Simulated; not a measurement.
# MoKCs2P6, PBE: a self-consistent calculation at fixed positions

Program: an electronic-structure code (development build), plane waves with its own PAW datasets. The cell is a known structure type with other elements put in, at an estimated volume. It was generated, and needn't be a real material.

## Input

Lengths are in Å, energies in eV and positions fractional. Keys for the starting density, mixing and convergence are left out.

```yaml
crystal:
  lattice:
    - [0.0, 4.753198, 4.753198]
    - [4.753198, 0.0, 4.753198]
    - [4.753198, 4.753198, 0.0]
  atoms:
    - { symbol: Mo, position: [0.0, 0.0, 0.0] }
    - { symbol: K, position: [0.5, 0.5, 0.5] }
    - { symbol: Cs, position: [0.25, 0.25, 0.25] }
    - { symbol: Cs, position: [0.75, 0.75, 0.75] }
    - { symbol: P, position: [0.773, 0.227, 0.227] }
    - { symbol: P, position: [0.227, 0.773, 0.227] }
    - { symbol: P, position: [0.227, 0.773, 0.773] }
    - { symbol: P, position: [0.773, 0.227, 0.773] }
    - { symbol: P, position: [0.227, 0.227, 0.773] }
    - { symbol: P, position: [0.773, 0.773, 0.227] }
kpoints:
  mp_grid: { grid: [4, 4, 4], shift: [0.0, 0.0, 0.0] }
magnetization:
  spin_polarized: false
scf:
  occupations: { method: fermi_dirac }
  lower_state_search: "off"
hamiltonian:
  pseudopotentials: { kind: paw }
  xc: pbe
basis:
  ecutwfc: 420
```

## Result

- Free energy: -22360.4612 eV per cell, -2236.0461 eV per atom (its zero depends on the PAW datasets)
- Energy extrapolated to zero smearing: -22360.3266 eV per cell
- Valence electrons: 71
- k-points at the start of the run: 8
- Spin: not polarised

Electrons near each atom are the smooth valence density's integral over a sphere (radii in Å: Mo 1.40, K 1.40, Cs 1.40, P 1.39). The spheres may overlap, only waves up to 11 Å⁻¹ are summed, and the values aren't ionic charges.

| Atom | Electrons |
|---|---|
| Mo 1 | 14.19 |
| K 2 | 8.37 |
| Cs 3 | 6.76 |
| Cs 4 | 6.76 |
| P 5 | 4.60 |
| P 6 | 4.60 |
| P 7 | 4.60 |
| P 8 | 4.60 |
| P 9 | 4.60 |
| P 10 | 4.60 |

Long-wave Fourier components of the smooth valence density, as its integral over the cell times exp(-iG·r), in electrons:

| h k l | d, Å | Re | Im |
|---|---|---|---|
| 0 0 1 | 5.489 | 7.36 | 0.00 |
| 0 1 0 | 5.489 | 7.36 | 0.00 |
| 1 0 0 | 5.489 | 7.36 | 0.00 |
| 1 1 1 | 5.489 | 7.36 | 0.00 |
| 0 1 1 | 4.753 | 13.5 | 0.00 |
| 1 0 1 | 4.753 | 13.5 | 0.00 |
| 1 1 0 | 4.753 | 13.5 | 0.00 |
| 0 1 -1 | 3.361 | 17.6 | 0.00 |
| 1 0 -1 | 3.361 | 17.6 | 0.00 |
| 1 1 2 | 3.361 | 17.6 | 0.00 |
| 1 2 1 | 3.361 | 17.6 | 0.00 |
| 1 -1 0 | 3.361 | 17.6 | 0.00 |
| 2 1 1 | 3.361 | 17.6 | 0.00 |
| 0 1 2 | 2.866 | 2.13 | 0.00 |

This state isn't known to be the ground state.
